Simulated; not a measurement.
# Bi4F4, r2SCAN: a self-consistent calculation at fixed positions

Program: an electronic-structure code (development build), plane waves with its own PAW datasets. The cell is a known structure type with other elements put in, at an estimated volume. It was generated, and needn't be a real material.

## Input

Lengths are in Å, energies in eV and positions fractional. Keys for the starting density, mixing and convergence are left out.

```yaml
crystal:
  lattice:
    - [6.242015, 0.0, 0.0]
    - [0.0, 5.620472, 0.0]
    - [0.0, 0.0, 5.307529]
  atoms:
    - { symbol: Bi, position: [0.255, 0.0096, 0.25] }
    - { symbol: Bi, position: [0.745, 0.9904, 0.75] }
    - { symbol: Bi, position: [0.255, 0.4904, 0.75] }
    - { symbol: Bi, position: [0.745, 0.5096, 0.25] }
    - { symbol: F, position: [0.8593, 0.0628, 0.25] }
    - { symbol: F, position: [0.1407, 0.9372, 0.75] }
    - { symbol: F, position: [0.8593, 0.4372, 0.75] }
    - { symbol: F, position: [0.1407, 0.5628, 0.25] }
kpoints:
  mp_grid: { grid: [3, 3, 4], shift: [0.5, 0.0, 0.0] }
magnetization:
  spin_polarized: false
scf:
  occupations: { method: fermi_dirac, width: 0.0211 }
  lower_state_search: "off"
hamiltonian:
  pseudopotentials: { kind: paw }
  xc: r2scan
basis:
  ecutwfc: 500
```

## Result

- Free energy: -52879.7589 eV per cell, -6609.9699 eV per atom (its zero depends on the PAW datasets)
- Energy extrapolated to zero smearing: -52879.7564 eV per cell
- Valence electrons: 88
- k-points at the start of the run: 12
- Spin: not polarised

Electrons near each atom are the smooth valence density's integral over a sphere (radii in Å: Bi 1.40, F 0.96). The spheres may overlap, only waves up to 11 Å⁻¹ are summed, and the values aren't ionic charges.

| Atom | Electrons |
|---|---|
| Bi 1 | 12.49 |
| Bi 2 | 12.49 |
| Bi 3 | 12.49 |
| Bi 4 | 12.49 |
| F 5 | 6.66 |
| F 6 | 6.66 |
| F 7 | 6.66 |
| F 8 | 6.66 |

Long-wave Fourier components of the smooth valence density, as its integral over the cell times exp(-iG·r), in electrons:

| h k l | d, Å | Re | Im |
|---|---|---|---|
| 1 0 0 | 6.242 | 15.1 | 0.00 |
| 1 1 0 | 4.177 | 4.79 | 0.00 |
| 1 -1 0 | 4.177 | -4.79 | 0.00 |
| 1 1 1 | 3.282 | -17.6 | 0.00 |
| 1 1 -1 | 3.282 | 17.6 | 0.00 |
| 1 -1 1 | 3.282 | -17.6 | 0.00 |
| 1 -1 -1 | 3.282 | 17.6 | 0.00 |
| 2 0 0 | 3.121 | -36.9 | 0.00 |
| 0 2 0 | 2.810 | 43.7 | 0.00 |
| 2 1 0 | 2.729 | 7.93 | 0.00 |
| 2 -1 0 | 2.729 | -7.93 | 0.00 |
| 0 0 2 | 2.654 | -47.5 | 0.00 |
| 1 2 0 | 2.562 | 8.17 | 0.00 |
| 1 -2 0 | 2.562 | 8.17 | 0.00 |

This state isn't known to be the ground state.
